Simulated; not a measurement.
# VFe, r2SCAN: a self-consistent calculation at fixed positions

Program: an electronic-structure code (development build), plane waves with its own PAW datasets. The cell matches entry 1522880 of the Crystallography Open Database, at 1.018 times its volume per atom.

## Input

Lengths are in Å, energies in eV and positions fractional. Keys for the starting density, mixing and convergence are left out.

```yaml
crystal:
  lattice:
    - [2.927738, 0.0, 0.0]
    - [0.0, 2.927738, 0.0]
    - [0.0, 0.0, 2.927738]
  atoms:
    - { symbol: V, position: [0.5, 0.5, 0.5] }
    - { symbol: Fe, position: [0.0, 0.0, 0.0] }
kpoints:
  mp_grid: { grid: [6, 6, 6], shift: [0.5, 0.5, 0.5] }
magnetization:
  spin_polarized: false
scf:
  occupations: { method: fermi_dirac, width: 0.0174 }
  lower_state_search: "off"
hamiltonian:
  pseudopotentials: { kind: paw }
  xc: r2scan
basis:
  ecutwfc: 500
```

## Result

- Free energy: -7402.5040 eV per cell, -3701.2520 eV per atom (its zero depends on the PAW datasets)
- Energy extrapolated to zero smearing: -7402.4997 eV per cell
- Valence electrons: 29
- k-points at the start of the run: 10
- Spin: not polarised

Electrons near each atom are the smooth valence density's integral over a sphere (radii in Å: V 1.40, Fe 1.40). The spheres may overlap, only waves up to 11 Å⁻¹ are summed, and the values aren't ionic charges.

| Atom | Electrons |
|---|---|
| V 1 | 12.45 |
| Fe 2 | 16.04 |

Long-wave Fourier components of the smooth valence density, as its integral over the cell times exp(-iG·r), in electrons:

| h k l | d, Å | Re | Im |
|---|---|---|---|
| 0 0 1 | 2.928 | 3.14 | 0.00 |
| 0 1 0 | 2.928 | 3.14 | 0.00 |
| 1 0 0 | 2.928 | 3.14 | 0.00 |
| 0 1 1 | 2.070 | 14.5 | 0.00 |
| 0 1 -1 | 2.070 | 14.5 | 0.00 |
| 1 0 1 | 2.070 | 14.5 | 0.00 |
| 1 0 -1 | 2.070 | 14.5 | 0.00 |
| 1 1 0 | 2.070 | 14.5 | 0.00 |
| 1 -1 0 | 2.070 | 14.5 | 0.00 |
| 1 1 1 | 1.690 | 2.40 | 0.00 |
| 1 1 -1 | 1.690 | 2.40 | 0.00 |
| 1 -1 1 | 1.690 | 2.40 | 0.00 |
| 1 -1 -1 | 1.690 | 2.40 | 0.00 |
| 0 0 2 | 1.464 | 9.22 | 0.00 |

This state isn't known to be the ground state.
